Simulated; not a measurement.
# Sc3Ag3Sn3, a composed functional: a self-consistent calculation at fixed positions

Program: an electronic-structure code (development build), plane waves with its own PAW datasets. The cell matches entry 4307156 of the Crystallography Open Database, at 1.004 times its volume per atom.

## Input

Lengths are in Å, energies in eV and positions fractional. Keys for the starting density, mixing and convergence are left out.

```yaml
crystal:
  lattice:
    - [3.54515, 6.140377, 0.0]
    - [-3.54515, 6.140377, 0.0]
    - [0.0, 0.0, 4.344085]
  atoms:
    - { symbol: Sc, position: [0.5618, 0.4382, 0.5] }
    - { symbol: Sc, position: [0.4382, 0.0, 0.5] }
    - { symbol: Sc, position: [0.0, 0.5618, 0.5] }
    - { symbol: Ag, position: [0.2434, 0.7566, 0.0] }
    - { symbol: Ag, position: [0.7566, 0.0, 0.0] }
    - { symbol: Ag, position: [0.0, 0.2434, 0.0] }
    - { symbol: Sn, position: [0.6667, 0.6666, 0.0] }
    - { symbol: Sn, position: [0.3333, 0.3334, 0.0] }
    - { symbol: Sn, position: [0.0, 0.0, 0.5] }
kpoints:
  mp_grid: { grid: [3, 3, 4], shift: [0.0, 0.0, 0.5] }
magnetization:
  spin_polarized: false
scf:
  occupations: { method: fermi_dirac }
  lower_state_search: "off"
hamiltonian:
  pseudopotentials: { kind: paw }
  xc: { exchange: { rpw86: 0.23, b88: 0.77 }, correlation: lyp }
basis:
  ecutwfc: 420
```

## Result

- Free energy: -47416.8849 eV per cell, -5268.5428 eV per atom (its zero depends on the PAW datasets)
- Energy extrapolated to zero smearing: -47416.8372 eV per cell
- Valence electrons: 132
- k-points at the start of the run: 8
- Spin: not polarised

Electrons near each atom are the smooth valence density's integral over a sphere (radii in Å: Sc 1.40, Ag 1.40, Sn 1.40). The spheres may overlap, only waves up to 11 Å⁻¹ are summed, and the values aren't ionic charges.

| Atom | Electrons |
|---|---|
| Sc 1 | 9.47 |
| Sc 2 | 9.47 |
| Sc 3 | 9.47 |
| Ag 4 | 18.23 |
| Ag 5 | 18.24 |
| Ag 6 | 18.23 |
| Sn 7 | 12.55 |
| Sn 8 | 12.55 |
| Sn 9 | 12.48 |

Long-wave Fourier components of the smooth valence density, as its integral over the cell times exp(-iG·r), in electrons:

| h k l | d, Å | Re | Im |
|---|---|---|---|
| 0 1 0 | 6.140 | 10.5 | 0.00 |
| 1 0 0 | 6.140 | 10.5 | 0.00 |
| 1 1 0 | 6.140 | 10.5 | 0.00 |
| 0 0 1 | 4.344 | 32.6 | 0.00 |
| 0 1 1 | 3.546 | 2.62 | 0.00 |
| 0 1 -1 | 3.546 | 2.62 | 0.00 |
| 1 0 1 | 3.546 | 2.63 | 0.00 |
| 1 0 -1 | 3.546 | 2.63 | 0.00 |
| 1 1 1 | 3.546 | 2.63 | 0.00 |
| 1 1 -1 | 3.546 | 2.63 | 0.00 |
| 1 -1 0 | 3.545 | 7.11 | 16.5 |
| 1 2 0 | 3.545 | 7.11 | 16.5 |
| 2 1 0 | 3.545 | 7.11 | -16.5 |
| 0 2 0 | 3.070 | 2.74 | 0.00 |

This state isn't known to be the ground state.
